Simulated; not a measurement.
# Mn4Ge4Mg4, PBE: a self-consistent calculation at fixed positions

Program: an electronic-structure code (development build), plane waves with its own PAW datasets. The cell is disordered. It was generated, and needn't be a real material.

## Input

Lengths are in Å, energies in eV and positions fractional. Keys for the starting density, mixing and convergence are left out.

```yaml
crystal:
  lattice:
    - [6.017743, 1.671254, -4.742389]
    - [0.111558, 5.073072, 1.216826]
    - [1.801062, -0.687723, 6.058467]
  atoms:
    - { symbol: Mn, position: [0.492495, 0.79029, 0.314185] }
    - { symbol: Mn, position: [0.596057, 0.252504, 0.476255] }
    - { symbol: Mn, position: [0.16813, 0.72135, 0.737591] }
    - { symbol: Mn, position: [0.758815, 0.525839, 0.193968] }
    - { symbol: Ge, position: [0.514716, 0.536716, 0.758609] }
    - { symbol: Ge, position: [0.224246, 0.399004, 0.464062] }
    - { symbol: Ge, position: [0.814512, 0.711617, 0.7651] }
    - { symbol: Ge, position: [0.798341, 0.180703, 0.93146] }
    - { symbol: Mg, position: [0.456868, 0.033984, 0.817963] }
    - { symbol: Mg, position: [0.979482, 0.280256, 0.650728] }
    - { symbol: Mg, position: [0.102002, 0.819664, 0.128574] }
    - { symbol: Mg, position: [0.266011, 0.2775, 0.084953] }
kpoints:
  mp_grid: { grid: [3, 4, 3], shift: [0.0, 0.5, 0.0] }
magnetization:
  spin_polarized: false
scf:
  occupations: { method: fermi_dirac }
  lower_state_search: "off"
hamiltonian:
  pseudopotentials: { kind: paw }
  xc: pbe
basis:
  ecutwfc: 420
```

## Result

- Free energy: -40460.8598 eV per cell, -3371.7383 eV per atom (its zero depends on the PAW datasets)
- Energy extrapolated to zero smearing: -40460.5263 eV per cell
- Valence electrons: 156
- k-points at the start of the run: 18
- Spin: not polarised

Electrons near each atom are the smooth valence density's integral over a sphere (radii in Å: Mn 1.40, Ge 1.40, Mg 1.40). The spheres may overlap, only waves up to 11 Å⁻¹ are summed, and the values aren't ionic charges.

| Atom | Electrons |
|---|---|
| Mn 1 | 14.03 |
| Mn 2 | 14.23 |
| Mn 3 | 14.14 |
| Mn 4 | 14.05 |
| Ge 5 | 13.11 |
| Ge 6 | 12.94 |
| Ge 7 | 12.81 |
| Ge 8 | 12.99 |
| Mg 9 | 9.05 |
| Mg 10 | 9.07 |
| Mg 11 | 9.06 |
| Mg 12 | 9.02 |

Long-wave Fourier components of the smooth valence density, as its integral over the cell times exp(-iG·r), in electrons:

| h k l | d, Å | Re | Im |
|---|---|---|---|
| 1 0 0 | 7.175 | -12.9 | 5.75 |
| 0 0 1 | 5.792 | -1.73 | 17.9 |
| 1 0 -1 | 5.759 | 15.0 | 0.93 |
| 0 1 0 | 5.127 | -22.5 | -0.06 |
| 1 1 0 | 4.481 | 5.04 | -0.98 |
| 0 1 1 | 4.205 | 10.1 | 8.66 |
| 1 -1 -1 | 3.935 | 4.66 | -8.19 |
| 1 -1 0 | 3.917 | -6.86 | -5.42 |
| 1 0 1 | 3.826 | 8.99 | 15.3 |
| 2 0 -1 | 3.797 | -8.74 | 8.12 |
| 1 1 -1 | 3.731 | 19.0 | -16.6 |
| 2 0 0 | 3.587 | -8.94 | -9.69 |
| 0 1 -1 | 3.554 | 14.2 | 6.57 |
| 1 1 1 | 3.383 | -8.61 | 2.73 |

This state isn't known to be the ground state.
